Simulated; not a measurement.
# Si4N4O2, a composed functional: a self-consistent calculation at fixed positions

Program: an electronic-structure code (development build), plane waves with its own PAW datasets. The cell is a crystal's, with a point defect. It was generated, and needn't be a real material.

## Input

Lengths are in Å, energies in eV and positions fractional. Keys for the starting density, mixing and convergence are left out.

```yaml
crystal:
  lattice:
    - [4.554461, 2.775801, -0.063718]
    - [4.571712, -2.803555, 0.01555]
    - [0.026421, 0.069952, -4.987031]
  atoms:
    - { symbol: Si, position: [0.330248, 0.05362, 0.74073] }
    - { symbol: Si, position: [0.681467, 0.958059, 0.221137] }
    - { symbol: Si, position: [0.969646, 0.662679, 0.729545] }
    - { symbol: "N", position: [0.035552, 0.314712, 0.226528] }
    - { symbol: O, position: [0.203007, 0.779657, 0.78368] }
    - { symbol: O, position: [0.783519, 0.211621, 0.271222] }
    - { symbol: "N", position: [0.333063, 0.087779, 0.378021] }
    - { symbol: "N", position: [0.646507, 0.880334, 0.873366] }
    - { symbol: Si, position: [0.91687, 0.636219, 0.359964] }
    - { symbol: "N", position: [0.092721, 0.355717, 0.87642] }
kpoints:
  mp_grid: { grid: [2, 2, 2], shift: [0, 0, 0] }
magnetization:
  spin_polarized: false
scf:
  occupations: { method: fermi_dirac }
hamiltonian:
  pseudopotentials: { kind: paw }
  xc: { preset: r2scan0, exx: 0.21 }
total_charge: 1
basis:
  ecutwfc: 500
```

## Result

The hybrid ran on the mesh above. Its free energy and density were then corrected to a 4×4×4 mesh, by adding the change that an r2SCAN run showed between the two meshes.

- Free energy: -5226.9483 eV per cell, -522.6948 eV per atom (its zero depends on the PAW datasets)
- Valence electrons: 47
- k-points at the start of the run: 8
- Spin: not polarised

Electrons near each atom are the smooth valence density's integral over a sphere (radii in Å: Si 1.40, N 1.02, O 0.95). The spheres may overlap, only waves up to 11 Å⁻¹ are summed, and the values aren't ionic charges.

| Atom | Electrons |
|---|---|
| Si 1 | 5.27 |
| Si 2 | 5.32 |
| Si 3 | 6.09 |
| N 4 | 4.77 |
| O 5 | 5.80 |
| O 6 | 5.63 |
| N 7 | 4.92 |
| N 8 | 5.33 |
| Si 9 | 4.96 |
| N 10 | 5.13 |

Long-wave Fourier components of the smooth valence density, as its integral over the cell times exp(-iG·r), in electrons:

| h k l | d, Å | Re | Im |
|---|---|---|---|
| 0 0 1 | 4.985 | 2.55 | -0.29 |
| 0 1 0 | 4.773 | 6.29 | -2.52 |
| 1 0 0 | 4.746 | 7.61 | -1.62 |
| 1 1 0 | 4.563 | -9.96 | -2.51 |
| 1 0 1 | 3.489 | 9.60 | 0.32 |
| 0 1 -1 | 3.480 | 11.7 | 2.34 |
| 0 1 1 | 3.416 | -14.0 | 0.59 |
| 1 0 -1 | 3.388 | -6.60 | 1.76 |
| 1 1 1 | 3.384 | -4.40 | -0.56 |
| 1 1 -1 | 3.348 | 0.97 | 1.10 |
| 1 -1 0 | 2.789 | -8.48 | 4.46 |
| 1 2 0 | 2.678 | -5.69 | 2.51 |
| 2 1 0 | 2.663 | -3.14 | -0.46 |
| 0 0 2 | 2.493 | -11.2 | 10.9 |

This state isn't known to be the ground state.
